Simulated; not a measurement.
# BaTiO3, r2SCANh: a self-consistent calculation at fixed positions

Program: an electronic-structure code (development build), plane waves with its own PAW datasets. The cell is strained, with displaced atoms. It was generated, and needn't be a real material.

## Input

Lengths are in Å, energies in eV and positions fractional. Keys for the starting density, mixing and convergence are left out.

```yaml
crystal:
  lattice:
    - [4.123247, -0.038337, 0.033097]
    - [-0.038337, 4.121069, -0.004837]
    - [0.033097, -0.004837, 4.030003]
  atoms:
    - { symbol: Ba, position: [0.995759, 0.970366, 0.02239], spin: 0.0 }
    - { symbol: Ti, position: [0.490551, 0.494664, 0.492055], spin: 1.0 }
    - { symbol: O, position: [0.504983, 0.47039, 0.995476], spin: 0.0 }
    - { symbol: O, position: [0.940098, 0.514044, 0.499906], spin: 0.0 }
    - { symbol: O, position: [0.514623, 0.990372, 0.503489], spin: 0.0 }
kpoints:
  mp_grid: { grid: [3, 3, 3], shift: [0, 0, 0] }
magnetization:
  spin_polarized: true
scf:
  occupations: { method: fermi_dirac, width: 0.0233 }
hamiltonian:
  pseudopotentials: { kind: paw }
  xc: r2scanh
basis:
  ecutwfc: 500
```

## Result

The hybrid ran on the mesh above. Its free energy and density were then corrected to a 5×5×5 mesh, by adding the change that an r2SCAN run showed between the two meshes.

- Free energy: -10182.2421 eV per cell, -2036.4484 eV per atom (its zero depends on the PAW datasets)
- Valence electrons: 40
- k-points at the start of the run: 14
- Spin: collinear, with every site's spin moment under 0.01 μB

Electrons near each atom are the smooth valence density's integral over a sphere (radii in Å: Ba 1.40, Ti 1.40, O 0.95). The spheres may overlap, only waves up to 11 Å⁻¹ are summed, and the values aren't ionic charges.

| Atom | Electrons |
|---|---|
| Ba 1 | 7.39 |
| Ti 2 | 11.45 |
| O 3 | 5.72 |
| O 4 | 5.74 |
| O 5 | 5.71 |

Long-wave Fourier components of the smooth valence density, as its integral over the cell times exp(-iG·r), in electrons:

| h k l | d, Å | Re | Im |
|---|---|---|---|
| 1 0 0 | 4.122 | -8.89 | 2.27 |
| 0 1 0 | 4.120 | -8.49 | 0.53 |
| 0 0 1 | 4.030 | -8.55 | -0.91 |
| 1 -1 0 | 2.942 | 6.14 | -2.69 |
| 1 0 1 | 2.905 | 5.88 | -1.79 |
| 1 1 0 | 2.888 | 5.63 | 0.82 |
| 0 1 -1 | 2.884 | 5.46 | -0.57 |
| 0 1 1 | 2.878 | 5.62 | -0.79 |
| 1 0 -1 | 2.858 | 5.78 | -1.13 |
| 1 -1 1 | 2.391 | 6.95 | -0.67 |
| 1 -1 -1 | 2.361 | 6.85 | 0.41 |
| 1 1 1 | 2.358 | 7.20 | 0.90 |
| 1 1 -1 | 2.336 | 6.96 | 1.91 |
| 2 0 0 | 2.061 | 14.6 | 2.07 |

This state isn't known to be the ground state. A hybrid can settle in a wrong state on a partly filled d or f shell, so these values are doubtful.
